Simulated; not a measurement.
# Tl2Au2As2Se6, a composed functional: a self-consistent calculation at fixed positions

Program: an electronic-structure code (development build), plane waves with its own PAW datasets. The cell is a known structure type with other elements put in, at an estimated volume, with no exact symmetry. It was generated, and needn't be a real material.

## Input

Lengths are in Å, energies in eV and positions fractional. Keys for the starting density, mixing and convergence are left out.

```yaml
crystal:
  lattice:
    - [6.00979814, 3.59324544, -0.07761622]
    - [6.13572118, -3.80828549, -0.15859208]
    - [-1.71990189, -3.74801675, -7.22502788]
  atoms:
    - { symbol: Tl, position: [0.059681, 0.295868, 0.793283] }
    - { symbol: Tl, position: [0.958931, 0.727259, 0.244608] }
    - { symbol: Au, position: [0.275956, 0.725429, 0.007721] }
    - { symbol: Au, position: [0.74614, 0.239119, 0.989249] }
    - { symbol: As, position: [0.360078, 0.046911, 0.356306] }
    - { symbol: As, position: [0.641287, 0.979218, 0.651997] }
    - { symbol: Se, position: [0.421845, 0.217006, 0.189996] }
    - { symbol: Se, position: [0.573294, 0.786246, 0.796579] }
    - { symbol: Se, position: [0.983635, 0.812149, 0.672451] }
    - { symbol: Se, position: [0.50829, 0.66542, 0.29657] }
    - { symbol: Se, position: [0.003343, 0.178885, 0.296974] }
    - { symbol: Se, position: [0.462045, 0.327932, 0.654551] }
kpoints:
  mp_grid: { grid: [4, 3, 3], shift: [0.5, 0.0, 0.0] }
magnetization:
  spin_polarized: false
scf:
  occupations: { method: fermi_dirac }
  lower_state_search: "off"
hamiltonian:
  pseudopotentials: { kind: paw }
  xc:
    exchange: { pbe: { weight: 1.0, kappa: 1.19, mu: 0.2161 } }
    correlation: pbe
basis:
  ecutwfc: 420
```

## Result

- Free energy: -91742.0964 eV per cell, -7645.1747 eV per atom (its zero depends on the PAW datasets)
- Energy extrapolated to zero smearing: -91742.0900 eV per cell
- Valence electrons: 190
- k-points at the start of the run: 18
- Spin: not polarised

Electrons near each atom are the smooth valence density's integral over a sphere (radii in Å: Tl 1.40, Au 1.40, As 1.40, Se 1.40). The spheres may overlap, only waves up to 11 Å⁻¹ are summed, and the values aren't ionic charges.

| Atom | Electrons |
|---|---|
| Tl 1 | 11.14 |
| Tl 2 | 11.12 |
| Au 3 | 18.05 |
| Au 4 | 17.90 |
| As 5 | 14.98 |
| As 6 | 15.10 |
| Se 7 | 15.30 |
| Se 8 | 15.23 |
| Se 9 | 15.39 |
| Se 10 | 15.30 |
| Se 11 | 15.53 |
| Se 12 | 15.14 |

Long-wave Fourier components of the smooth valence density, as its integral over the cell times exp(-iG·r), in electrons:

| h k l | d, Å | Re | Im |
|---|---|---|---|
| 0 0 1 | 7.217 | 7.49 | -2.32 |
| 0 1 0 | 6.072 | 23.7 | -1.91 |
| 1 0 -1 | 5.966 | 25.0 | 0.28 |
| 1 1 0 | 5.919 | 3.48 | 6.24 |
| 0 1 1 | 5.631 | -24.0 | -0.88 |
| 1 0 0 | 5.415 | -24.3 | -2.64 |
| 1 1 -1 | 5.176 | 50.7 | -0.49 |
| 1 1 1 | 4.147 | 4.98 | -12.3 |
| 1 0 -2 | 4.066 | -5.51 | -6.63 |
| 0 1 -1 | 4.045 | -2.03 | -1.16 |
| 1 -1 -1 | 3.698 | -12.2 | 13.2 |
| 0 1 2 | 3.667 | -10.8 | -4.49 |
| 0 0 2 | 3.608 | -44.9 | -4.95 |
| 1 2 0 | 3.598 | -17.9 | 6.09 |

This state isn't known to be the ground state.
